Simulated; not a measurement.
# GaHSnBa, a composed functional: a self-consistent calculation at fixed positions

Program: an electronic-structure code (development build), plane waves with its own PAW datasets. The cell matches entry 4124025 of the Crystallography Open Database, at 1.023 times its volume per atom.

## Input

Lengths are in Å, energies in eV and positions fractional. Keys for the starting density, mixing and convergence are left out.

```yaml
crystal:
  lattice:
    - [4.62646853, 0.0, 0.0]
    - [-2.31323426, 4.00664024, 0.0]
    - [0.0, 0.0, 5.46714081]
  atoms:
    - { symbol: Ga, position: [0.6667, 0.3333, 0.5877] }
    - { symbol: H, position: [0.6667, 0.3333, 0.9092] }
    - { symbol: Sn, position: [0.3333, 0.6667, 0.4594] }
    - { symbol: Ba, position: [0.0, 0.0, 0.0] }
kpoints:
  mp_grid: { grid: [5, 5, 4], shift: [0.0, 0.0, 0.5] }
magnetization:
  spin_polarized: false
scf:
  occupations: { method: fermi_dirac, width: 0.1042 }
  lower_state_search: "off"
hamiltonian:
  pseudopotentials: { kind: paw }
  xc: { exchange: { slater: 0.76, rpw86: 0.24 }, correlation: pbe }
basis:
  ecutwfc: 420
```

## Result

- Free energy: -15391.6126 eV per cell, -3847.9032 eV per atom (its zero depends on the PAW datasets)
- Energy extrapolated to zero smearing: -15391.6087 eV per cell
- Valence electrons: 38
- k-points at the start of the run: 30
- Spin: not polarised

Electrons near each atom are the smooth valence density's integral over a sphere (radii in Å: Ga 1.40, H 0.66, Sn 1.40, Ba 1.40). The spheres may overlap, only waves up to 11 Å⁻¹ are summed, and the values aren't ionic charges.

| Atom | Electrons |
|---|---|
| Ga 1 | 12.02 |
| H 2 | 0.61 |
| Sn 3 | 12.29 |
| Ba 4 | 7.31 |

Long-wave Fourier components of the smooth valence density, as its integral over the cell times exp(-iG·r), in electrons:

| h k l | d, Å | Re | Im |
|---|---|---|---|
| 0 0 1 | 5.467 | -13.3 | 3.53 |
| 0 1 0 | 4.007 | -5.50 | -0.94 |
| 1 0 0 | 4.007 | -5.50 | 0.94 |
| 1 -1 0 | 4.007 | -5.51 | -0.94 |
| 0 1 1 | 3.232 | 18.3 | -2.37 |
| 0 1 -1 | 3.232 | 5.21 | 0.72 |
| 1 0 1 | 3.232 | 5.21 | -0.72 |
| 1 0 -1 | 3.232 | 18.3 | 2.37 |
| 1 -1 1 | 3.232 | 18.3 | -2.37 |
| 1 -1 -1 | 3.232 | 5.22 | 0.72 |
| 0 0 2 | 2.734 | 13.4 | -3.46 |
| 1 1 0 | 2.313 | 16.2 | 0.00 |
| 1 -2 0 | 2.313 | 16.2 | 0.00 |
| 2 -1 0 | 2.313 | 16.2 | 0.00 |

This state isn't known to be the ground state.
